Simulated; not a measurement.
# Y4F12Cl, LDA: a self-consistent calculation at fixed positions

Program: an electronic-structure code (development build), plane waves with its own PAW datasets. The cell is a crystal's, with a point defect. It was generated, and needn't be a real material.

## Input

Lengths are in Å, energies in eV and positions fractional. Keys for the starting density, mixing and convergence are left out.

```yaml
crystal:
  lattice:
    - [6.657227, 0.050358, 0.014494]
    - [0.054327, 7.162864, -0.075514]
    - [0.010027, -0.048422, 4.526146]
  atoms:
    - { symbol: "Y", position: [0.358163, 0.250067, 0.061209] }
    - { symbol: "Y", position: [0.136004, 0.742838, 0.559] }
    - { symbol: "Y", position: [0.870837, 0.242223, 0.45337] }
    - { symbol: "Y", position: [0.619128, 0.752559, 0.948995] }
    - { symbol: F, position: [0.519688, 0.240525, 0.600741] }
    - { symbol: F, position: [0.988408, 0.744747, 0.116504] }
    - { symbol: F, position: [0.041308, 0.266305, 0.906689] }
    - { symbol: F, position: [0.467211, 0.759624, 0.411388] }
    - { symbol: F, position: [0.176548, 0.054991, 0.417866] }
    - { symbol: F, position: [0.342494, 0.962394, 0.872452] }
    - { symbol: F, position: [0.654128, 0.437166, 0.12224] }
    - { symbol: F, position: [0.824813, 0.57851, 0.612554] }
    - { symbol: F, position: [0.847514, 0.933673, 0.608247] }
    - { symbol: F, position: [0.649903, 0.074235, 0.138175] }
    - { symbol: F, position: [0.328474, 0.571195, 0.868487] }
    - { symbol: F, position: [0.159247, 0.433148, 0.377192] }
    - { symbol: Cl, position: [0.497466, 0.981056, 0.479477] }
kpoints:
  mp_grid: { grid: [3, 3, 4], shift: [0.0, 0.0, 0.5] }
magnetization:
  spin_polarized: false
scf:
  occupations: { method: gaussian, width: 0.0258 }
  lower_state_search: "off"
hamiltonian:
  pseudopotentials: { kind: paw }
  xc: lda
basis:
  ecutwfc: 420
```

## Result

- Free energy: -25571.8828 eV per cell, -1504.2284 eV per atom (its zero depends on the PAW datasets)
- Energy extrapolated to zero smearing: -25571.8825 eV per cell
- Valence electrons: 135
- k-points at the start of the run: 18
- Spin: not polarised

Electrons near each atom are the smooth valence density's integral over a sphere (radii in Å: Y 1.40, F 0.96, Cl 1.28). The spheres may overlap, only waves up to 11 Å⁻¹ are summed, and the values aren't ionic charges.

| Atom | Electrons |
|---|---|
| Y 1 | 8.83 |
| Y 2 | 8.79 |
| Y 3 | 8.64 |
| Y 4 | 8.73 |
| F 5 | 6.73 |
| F 6 | 6.67 |
| F 7 | 6.69 |
| F 8 | 6.89 |
| F 9 | 6.72 |
| F 10 | 6.77 |
| F 11 | 6.68 |
| F 12 | 6.68 |
| F 13 | 6.70 |
| F 14 | 6.77 |
| F 15 | 6.70 |
| F 16 | 6.70 |
| Cl 17 | 7.24 |

Long-wave Fourier components of the smooth valence density, as its integral over the cell times exp(-iG·r), in electrons:

| h k l | d, Å | Re | Im |
|---|---|---|---|
| 0 1 0 | 7.161 | 6.91 | 0.51 |
| 1 0 0 | 6.657 | -7.21 | -3.72 |
| 1 1 0 | 4.913 | -8.21 | -0.22 |
| 1 -1 0 | 4.839 | -6.43 | -0.68 |
| 0 0 1 | 4.525 | -7.95 | -0.33 |
| 0 1 -1 | 3.863 | 0.36 | -2.33 |
| 0 1 1 | 3.789 | -14.3 | -2.12 |
| 1 0 1 | 3.751 | -9.57 | -0.32 |
| 1 0 -1 | 3.734 | -13.1 | -1.42 |
| 0 2 0 | 3.580 | -11.1 | -1.51 |
| 1 1 -1 | 3.347 | -7.17 | 0.19 |
| 1 -1 1 | 3.335 | 10.1 | 2.29 |
| 2 0 0 | 3.328 | 3.02 | -1.76 |
| 1 1 1 | 3.310 | -2.91 | 0.79 |

This state isn't known to be the ground state.
